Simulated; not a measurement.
# Cu2Te2, PBE: a self-consistent calculation at fixed positions

Program: an electronic-structure code (development build), plane waves with its own PAW datasets. The cell is a known structure type with other elements put in, at an estimated volume. It was generated, and needn't be a real material.

## Input

Lengths are in Å, energies in eV and positions fractional. Keys for the starting density, mixing and convergence are left out.

```yaml
crystal:
  lattice:
    - [4.51445875, 0.0, 0.0]
    - [-2.25722988, 3.9096409, 0.0]
    - [0.0, 0.0, 7.35339683]
  atoms:
    - { symbol: Cu, position: [0.3333, 0.6667, 0.0] }
    - { symbol: Cu, position: [0.6666, 0.3333, 0.5] }
    - { symbol: Te, position: [0.3333, 0.6667, 0.37] }
    - { symbol: Te, position: [0.6666, 0.3333, 0.87] }
kpoints:
  mp_grid: { grid: [5, 5, 3], shift: [0.0, 0.0, 0.0] }
magnetization:
  spin_polarized: true
  magnetic_field: -50.65
scf:
  occupations: { method: fermi_dirac }
hamiltonian:
  pseudopotentials: { kind: paw }
  xc: pbe
basis:
  ecutwfc: 420
```

## Result

- Free energy: -27209.5934 eV per cell, -6802.3984 eV per atom (its zero depends on the PAW datasets)
- Energy extrapolated to zero smearing: -27209.5135 eV per cell
- Valence electrons: 70
- k-points at the start of the run: 18
- Spin: collinear, with every site's spin moment under 0.01 μB

Electrons near each atom are the smooth valence density's integral over a sphere (radii in Å: Cu 1.40, Te 1.40). The spheres may overlap, only waves up to 11 Å⁻¹ are summed, and the values aren't ionic charges.

| Atom | Electrons |
|---|---|
| Cu 1 | 18.16 |
| Cu 2 | 18.16 |
| Te 3 | 13.99 |
| Te 4 | 13.99 |

Long-wave Fourier components of the smooth valence density, as its integral over the cell times exp(-iG·r), in electrons:

| h k l | d, Å | Re | Im |
|---|---|---|---|
| 0 1 0 | 3.910 | -27.3 | 0.00 |
| 1 -1 0 | 3.910 | -27.4 | -0.01 |
| 1 0 0 | 3.910 | -27.4 | -0.01 |
| 0 0 2 | 3.677 | 30.0 | 21.7 |
| 0 1 1 | 3.452 | 13.2 | 14.2 |
| 0 1 -1 | 3.452 | -13.2 | 14.2 |
| 1 -1 1 | 3.452 | 13.2 | 14.2 |
| 1 -1 -1 | 3.452 | -13.2 | 14.2 |
| 1 0 1 | 3.452 | -13.2 | -14.2 |
| 1 0 -1 | 3.452 | 13.2 | -14.2 |
| 0 1 2 | 2.678 | -13.2 | -8.38 |
| 0 1 -2 | 2.678 | -13.2 | 8.38 |
| 1 -1 2 | 2.678 | -13.2 | -8.39 |
| 1 -1 -2 | 2.678 | -13.2 | 8.38 |

This state isn't known to be the ground state.
